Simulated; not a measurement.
# Sr2Sn2, HSE06: a self-consistent calculation at fixed positions

Program: an electronic-structure code (development build), plane waves with its own PAW datasets. The cell matches entry 2310469 of the Crystallography Open Database, at 0.977 times its volume per atom.

## Input

Lengths are in Å, energies in eV and positions fractional. Keys for the starting density, mixing and convergence are left out.

```yaml
crystal:
  lattice:
    - [4.99393, 0.0, 0.0]
    - [2.496965, -5.953424, 0.0]
    - [0.0, 0.0, -4.458122]
  atoms:
    - { symbol: Sr, position: [0.132, 0.736, 0.75] }
    - { symbol: Sr, position: [0.868, 0.264, 0.25] }
    - { symbol: Sn, position: [0.422, 0.156, 0.75] }
    - { symbol: Sn, position: [0.578, 0.844, 0.25] }
kpoints:
  mp_grid: { grid: [3, 2, 3], shift: [0, 0, 0] }
magnetization:
  spin_polarized: false
scf:
  occupations: { method: fermi_dirac }
hamiltonian:
  pseudopotentials: { kind: paw }
  xc: hse06
basis:
  ecutwfc: 420
```

## Result

The hybrid ran on the mesh above. Its free energy and density were then corrected to a 4×3×4 mesh, by adding the change that a PBE run showed between the two meshes.

- Free energy: -19153.1074 eV per cell, -4788.2768 eV per atom (its zero depends on the PAW datasets)
- Valence electrons: 48
- k-points at the start of the run: 8
- Spin: not polarised

Electrons near each atom are the smooth valence density's integral over a sphere (radii in Å: Sr 1.40, Sn 1.40). The spheres may overlap, only waves up to 11 Å⁻¹ are summed, and the values aren't ionic charges.

| Atom | Electrons |
|---|---|
| Sr 1 | 8.03 |
| Sr 2 | 8.03 |
| Sn 3 | 12.35 |
| Sn 4 | 12.35 |

Long-wave Fourier components of the smooth valence density, as its integral over the cell times exp(-iG·r), in electrons:

| h k l | d, Å | Re | Im |
|---|---|---|---|
| 0 1 0 | 5.953 | 12.0 | 0.00 |
| 1 0 0 | 4.605 | -9.99 | 0.00 |
| 1 1 0 | 4.605 | -9.99 | 0.00 |
| 0 1 1 | 3.568 | 4.82 | 0.00 |
| 0 1 -1 | 3.568 | -4.82 | 0.00 |
| 1 0 1 | 3.203 | 15.5 | 0.00 |
| 1 0 -1 | 3.203 | -15.5 | 0.00 |
| 1 1 1 | 3.203 | -15.5 | 0.00 |
| 1 1 -1 | 3.203 | 15.5 | 0.00 |
| 1 2 0 | 3.107 | -9.29 | 0.00 |
| 1 -1 0 | 3.107 | -9.29 | 0.00 |
| 0 2 0 | 2.977 | -15.4 | 0.00 |
| 1 2 1 | 2.549 | -18.3 | 0.00 |
| 1 2 -1 | 2.549 | 18.3 | 0.00 |

This state isn't known to be the ground state.
